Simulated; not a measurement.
# K2RuCl6, PBE: a self-consistent calculation at fixed positions

Program: an electronic-structure code (development build), plane waves with its own PAW datasets. The cell is a known structure type with other elements put in, at an estimated volume. It was generated, and needn't be a real material.

## Input

Lengths are in Å, energies in eV and positions fractional. Keys for the starting density, mixing and convergence are left out.

```yaml
crystal:
  lattice:
    - [0.0, 4.928651, 4.928651]
    - [4.928651, 0.0, 4.928651]
    - [4.928651, 4.928651, 0.0]
  atoms:
    - { symbol: K, position: [0.25, 0.25, 0.25] }
    - { symbol: K, position: [0.75, 0.75, 0.75] }
    - { symbol: Ru, position: [0.0, 0.0, 0.0] }
    - { symbol: Cl, position: [0.757, 0.243, 0.243] }
    - { symbol: Cl, position: [0.243, 0.757, 0.243] }
    - { symbol: Cl, position: [0.243, 0.757, 0.757] }
    - { symbol: Cl, position: [0.757, 0.243, 0.757] }
    - { symbol: Cl, position: [0.243, 0.243, 0.757] }
    - { symbol: Cl, position: [0.757, 0.757, 0.243] }
kpoints:
  mp_grid: { grid: [3, 3, 3], shift: [0.0, 0.0, 0.0] }
magnetization:
  spin_polarized: false
scf:
  occupations: { method: methfessel_paxton, width: 0.2469 }
  lower_state_search: "off"
hamiltonian:
  pseudopotentials: { kind: paw }
  xc: pbe
basis:
  ecutwfc: 420
```

## Result

- Free energy: -15441.7944 eV per cell, -1715.7549 eV per atom (its zero depends on the PAW datasets)
- Energy extrapolated to zero smearing: -15441.7749 eV per cell
- Valence electrons: 76
- k-points at the start of the run: 4
- Spin: not polarised

Electrons near each atom are the smooth valence density's integral over a sphere (radii in Å: K 1.40, Ru 1.40, Cl 1.28). The spheres may overlap, only waves up to 11 Å⁻¹ are summed, and the values aren't ionic charges.

| Atom | Electrons |
|---|---|
| K 1 | 7.79 |
| K 2 | 7.79 |
| Ru 3 | 14.96 |
| Cl 4 | 6.18 |
| Cl 5 | 6.18 |
| Cl 6 | 6.18 |
| Cl 7 | 6.18 |
| Cl 8 | 6.18 |
| Cl 9 | 6.18 |

Long-wave Fourier components of the smooth valence density, as its integral over the cell times exp(-iG·r), in electrons:

| h k l | d, Å | Re | Im |
|---|---|---|---|
| 0 0 1 | 5.691 | 15.1 | 0.00 |
| 0 1 0 | 5.691 | 15.1 | 0.00 |
| 1 0 0 | 5.691 | 15.1 | 0.00 |
| 1 1 1 | 5.691 | 15.1 | 0.00 |
| 0 1 1 | 4.929 | 10.0 | 0.00 |
| 1 0 1 | 4.929 | 10.0 | 0.00 |
| 1 1 0 | 4.929 | 10.0 | 0.00 |
| 0 1 -1 | 3.485 | 13.6 | 0.00 |
| 1 0 -1 | 3.485 | 13.6 | 0.00 |
| 1 1 2 | 3.485 | 13.6 | 0.00 |
| 1 -1 0 | 3.485 | 13.6 | 0.00 |
| 1 2 1 | 3.485 | 13.6 | 0.00 |
| 2 1 1 | 3.485 | 13.6 | 0.00 |
| 0 1 2 | 2.972 | 9.12 | 0.00 |

This state isn't known to be the ground state.
